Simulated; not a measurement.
# AuOK3, PBE0 with spin-orbit coupling: a self-consistent calculation at fixed positions

Program: an electronic-structure code (development build), plane waves with its own PAW datasets. The cell matches entry 1510209 of the Crystallography Open Database, at 1.016 times its volume per atom.

## Input

Lengths are in Å, energies in eV and positions fractional. Keys for the starting density, mixing and convergence are left out.

```yaml
crystal:
  lattice:
    - [5.267036, 0.0, 0.0]
    - [0.0, 5.267036, 0.0]
    - [0.0, 0.0, 5.267036]
  atoms:
    - { symbol: Au, position: [0.0, 0.0, 0.0] }
    - { symbol: O, position: [0.5, 0.5, 0.5] }
    - { symbol: K, position: [0.5, 0.5, 0.0] }
    - { symbol: K, position: [0.0, 0.5, 0.5] }
    - { symbol: K, position: [0.5, 0.0, 0.5] }
kpoints:
  mp_grid: { grid: [2, 2, 2], shift: [0, 0, 0] }
magnetization:
  noncollinear: true
  spin_orbit: true
scf:
  occupations: { method: methfessel_paxton, width: 0.1772 }
hamiltonian:
  pseudopotentials: { kind: paw_fr }
  xc: pbe0
basis:
  ecutwfc: 420
```

## Result

The hybrid ran on the mesh above. Its free energy and density were then corrected to a 4×4×4 mesh, by adding the change that a PBE run showed between the two meshes.

- Free energy: -18347.3052 eV per cell, -3669.4610 eV per atom (its zero depends on the PAW datasets)
- Valence electrons: 52
- k-points at the start of the run: 4
- Spin: spinor wavefunctions, with every site's spin moment under 0.01 μB

Electrons near each atom are the smooth valence density's integral over a sphere (radii in Å: Au 1.40, O 0.95, K 1.40). The spheres may overlap, only waves up to 11 Å⁻¹ are summed, and the values aren't ionic charges.

| Atom | Electrons |
|---|---|
| Au 1 | 17.78 |
| O 2 | 5.57 |
| K 3 | 7.88 |
| K 4 | 7.88 |
| K 5 | 7.88 |

Long-wave Fourier components of the smooth valence density, as its integral over the cell times exp(-iG·r), in electrons:

| h k l | d, Å | Re | Im |
|---|---|---|---|
| 0 0 1 | 5.267 | 3.11 | 0.00 |
| 0 1 0 | 5.267 | 3.11 | 0.00 |
| 1 0 0 | 5.267 | 3.11 | 0.00 |
| 0 1 1 | 3.724 | 13.3 | 0.00 |
| 0 1 -1 | 3.724 | 13.3 | 0.00 |
| 1 0 1 | 3.724 | 13.3 | 0.00 |
| 1 0 -1 | 3.724 | 13.3 | 0.00 |
| 1 1 0 | 3.724 | 13.3 | 0.00 |
| 1 -1 0 | 3.724 | 13.3 | 0.00 |
| 1 1 1 | 3.041 | 22.7 | 0.00 |
| 1 1 -1 | 3.041 | 22.7 | 0.00 |
| 1 -1 1 | 3.041 | 22.7 | 0.00 |
| 1 -1 -1 | 3.041 | 22.7 | 0.00 |
| 0 0 2 | 2.634 | 27.8 | 0.00 |

This state isn't known to be the ground state.
